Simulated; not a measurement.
# ErC4Bi2Cl, PBEsol: a self-consistent calculation at fixed positions

Program: an electronic-structure code (development build), plane waves with its own PAW datasets. The cell is a known structure type with other elements put in, at an estimated volume. It was generated, and needn't be a real material.

## Input

Lengths are in Å, energies in eV and positions fractional. Keys for the starting density, mixing and convergence are left out.

```yaml
crystal:
  lattice:
    - [3.877096, 0.0, 0.0]
    - [0.0, 3.877096, 0.0]
    - [0.0, 0.0, 8.959722]
  atoms:
    - { symbol: Er, position: [0.0, 0.0, 0.0] }
    - { symbol: C, position: [0.5, 0.0, 0.848] }
    - { symbol: C, position: [0.0, 0.5, 0.848] }
    - { symbol: C, position: [0.5, 0.0, 0.152] }
    - { symbol: C, position: [0.0, 0.5, 0.152] }
    - { symbol: Bi, position: [0.5, 0.5, 0.7196] }
    - { symbol: Bi, position: [0.5, 0.5, 0.2804] }
    - { symbol: Cl, position: [0.0, 0.0, 0.5] }
kpoints:
  mp_grid: { grid: [5, 5, 2], shift: [0.5, 0.5, 0.5] }
magnetization:
  spin_polarized: false
scf:
  occupations: { method: cold, width: 0.2069 }
  lower_state_search: "off"
hamiltonian:
  pseudopotentials: { kind: paw }
  xc: pbesol
basis:
  ecutwfc: 420
```

## Result

- Free energy: -38492.4944 eV per cell, -4811.5618 eV per atom (its zero depends on the PAW datasets)
- Energy extrapolated to zero smearing: -38492.5172 eV per cell
- Valence electrons: 75
- k-points at the start of the run: 6
- Spin: not polarised

Electrons near each atom are the smooth valence density's integral over a sphere (radii in Å: Er 1.40, C 1.06, Bi 1.40, Cl 1.28). The spheres may overlap, only waves up to 11 Å⁻¹ are summed, and the values aren't ionic charges.

| Atom | Electrons |
|---|---|
| Er 1 | 20.45 |
| C 2 | 3.55 |
| C 3 | 3.55 |
| C 4 | 3.55 |
| C 5 | 3.55 |
| Bi 6 | 12.97 |
| Bi 7 | 12.97 |
| Cl 8 | 6.14 |

Long-wave Fourier components of the smooth valence density, as its integral over the cell times exp(-iG·r), in electrons:

| h k l | d, Å | Re | Im |
|---|---|---|---|
| 0 0 1 | 8.960 | 17.7 | 0.00 |
| 0 0 2 | 4.480 | -1.19 | 0.00 |
| 0 1 0 | 3.877 | 1.84 | 0.00 |
| 1 0 0 | 3.877 | 1.84 | 0.00 |
| 0 1 1 | 3.558 | 15.2 | 0.00 |
| 0 1 -1 | 3.558 | 15.2 | 0.00 |
| 1 0 1 | 3.558 | 15.2 | 0.00 |
| 1 0 -1 | 3.558 | 15.2 | 0.00 |
| 0 0 3 | 2.987 | 10.7 | 0.00 |
| 0 1 2 | 2.932 | 31.9 | 0.00 |
| 0 1 -2 | 2.932 | 31.9 | 0.00 |
| 1 0 2 | 2.932 | 31.9 | 0.00 |
| 1 0 -2 | 2.932 | 31.9 | 0.00 |
| 1 1 0 | 2.741 | 22.5 | 0.00 |

This state isn't known to be the ground state.
